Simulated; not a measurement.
# NBa2H, PBE: a self-consistent calculation at fixed positions

Program: an electronic-structure code (development build), plane waves with its own PAW datasets. The cell is strained, with displaced atoms. It was generated, and needn't be a real material.

## Input

Lengths are in Å, energies in eV and positions fractional. Keys for the starting density, mixing and convergence are left out.

```yaml
crystal:
  lattice:
    - [4.075607, 0.004385, 0.027237]
    - [-2.034006, 3.367173, -0.06803]
    - [0.043682, -2.352843, 6.573229]
  atoms:
    - { symbol: "N", position: [0.534363, 0.030231, 0.511952] }
    - { symbol: Ba, position: [0.192321, 0.421623, 0.728616] }
    - { symbol: Ba, position: [0.770842, 0.520134, 0.288092] }
    - { symbol: H, position: [0.025881, 0.977687, 0.99311] }
kpoints:
  mp_grid: { grid: [5, 6, 3], shift: [0.5, 0.0, 0.5] }
magnetization:
  spin_polarized: false
scf:
  occupations: { method: fermi_dirac }
  lower_state_search: "off"
hamiltonian:
  pseudopotentials: { kind: paw }
  xc: pbe
basis:
  ecutwfc: 420
```

## Result

- Free energy: -12300.8025 eV per cell, -3075.2006 eV per atom (its zero depends on the PAW datasets)
- Energy extrapolated to zero smearing: -12300.8020 eV per cell
- Valence electrons: 26
- k-points at the start of the run: 46
- Spin: not polarised

Electrons near each atom are the smooth valence density's integral over a sphere (radii in Å: N 1.02, Ba 1.40, H 0.66). The spheres may overlap, only waves up to 11 Å⁻¹ are summed, and the values aren't ionic charges.

| Atom | Electrons |
|---|---|
| N 1 | 4.70 |
| Ba 2 | 7.48 |
| Ba 3 | 7.45 |
| H 4 | 0.62 |

Long-wave Fourier components of the smooth valence density, as its integral over the cell times exp(-iG·r), in electrons:

| h k l | d, Å | Re | Im |
|---|---|---|---|
| 0 0 1 | 6.534 | -6.75 | 0.58 |
| 1 0 0 | 3.434 | -0.93 | 0.96 |
| 1 -1 0 | 3.412 | -2.57 | -0.20 |
| 0 1 -1 | 3.337 | -4.00 | 0.34 |
| 1 -1 1 | 3.312 | -3.33 | 0.36 |
| 1 0 -1 | 3.294 | -3.29 | -2.08 |
| 0 0 2 | 3.267 | -2.79 | 0.29 |
| 0 1 0 | 3.154 | -2.60 | -1.90 |
| 1 0 1 | 2.837 | 9.72 | -0.75 |
| 0 1 -2 | 2.819 | 10.1 | 1.62 |
| 1 -1 -1 | 2.801 | 10.0 | -0.20 |
| 1 -1 2 | 2.642 | -0.80 | 0.12 |
| 1 0 -2 | 2.614 | -1.77 | 0.16 |
| 0 1 1 | 2.515 | 0.01 | 1.13 |

This state isn't known to be the ground state.
